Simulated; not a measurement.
# Ba4Br8, r2SCAN: a self-consistent calculation at fixed positions

Program: an electronic-structure code (development build), plane waves with its own PAW datasets. The cell is a known structure type with other elements put in, at an estimated volume. It was generated, and needn't be a real material.

## Input

Lengths are in Å, energies in eV and positions fractional. Keys for the starting density, mixing and convergence are left out.

```yaml
crystal:
  lattice:
    - [8.090065, 0.0, 0.0]
    - [0.0, 4.862374, 0.0]
    - [0.0, 0.0, 9.685946]
  atoms:
    - { symbol: Ba, position: [0.2495, 0.25, 0.117] }
    - { symbol: Ba, position: [0.2505, 0.75, 0.617] }
    - { symbol: Ba, position: [0.7495, 0.25, 0.383] }
    - { symbol: Ba, position: [0.7505, 0.75, 0.883] }
    - { symbol: Br, position: [0.1443, 0.25, 0.4293] }
    - { symbol: Br, position: [0.3557, 0.75, 0.9293] }
    - { symbol: Br, position: [0.6443, 0.25, 0.0707] }
    - { symbol: Br, position: [0.8557, 0.75, 0.5707] }
    - { symbol: Br, position: [0.0295, 0.25, 0.8291] }
    - { symbol: Br, position: [0.4705, 0.75, 0.3291] }
    - { symbol: Br, position: [0.5295, 0.25, 0.6709] }
    - { symbol: Br, position: [0.9705, 0.75, 0.1709] }
kpoints:
  mp_grid: { grid: [3, 4, 2], shift: [0.5, 0.0, 0.0] }
magnetization:
  spin_polarized: false
scf:
  occupations: { method: fermi_dirac }
  lower_state_search: "off"
hamiltonian:
  pseudopotentials: { kind: paw }
  xc: r2scan
basis:
  ecutwfc: 500
```

## Result

- Free energy: -46230.9703 eV per cell, -3852.5809 eV per atom (its zero depends on the PAW datasets)
- Energy extrapolated to zero smearing: -46230.9703 eV per cell
- Valence electrons: 96
- k-points at the start of the run: 12
- Spin: not polarised

Electrons near each atom are the smooth valence density's integral over a sphere (radii in Å: Ba 1.40, Br 1.40). The spheres may overlap, only waves up to 11 Å⁻¹ are summed, and the values aren't ionic charges.

| Atom | Electrons |
|---|---|
| Ba 1 | 7.33 |
| Ba 2 | 7.33 |
| Ba 3 | 7.33 |
| Ba 4 | 7.33 |
| Br 5 | 6.21 |
| Br 6 | 6.21 |
| Br 7 | 6.21 |
| Br 8 | 6.21 |
| Br 9 | 6.14 |
| Br 10 | 6.14 |
| Br 11 | 6.14 |
| Br 12 | 6.14 |

Long-wave Fourier components of the smooth valence density, as its integral over the cell times exp(-iG·r), in electrons:

| h k l | d, Å | Re | Im |
|---|---|---|---|
| 1 0 1 | 6.209 | -1.98 | 0.00 |
| 1 0 -1 | 6.209 | -1.98 | 0.00 |
| 0 0 2 | 4.843 | 4.33 | 0.00 |
| 0 1 1 | 4.346 | -6.53 | 0.00 |
| 0 1 -1 | 4.346 | 6.53 | 0.00 |
| 1 0 2 | 4.155 | -7.42 | 0.00 |
| 1 0 -2 | 4.155 | 7.42 | 0.00 |
| 2 0 0 | 4.045 | -8.66 | 0.00 |
| 1 1 1 | 3.828 | -4.15 | 0.00 |
| 1 1 -1 | 3.828 | -4.15 | 0.00 |
| 1 -1 1 | 3.828 | 4.15 | 0.00 |
| 1 -1 -1 | 3.828 | 4.15 | 0.00 |
| 2 0 1 | 3.733 | -1.78 | 0.00 |
| 2 0 -1 | 3.733 | 1.78 | 0.00 |

This state isn't known to be the ground state.
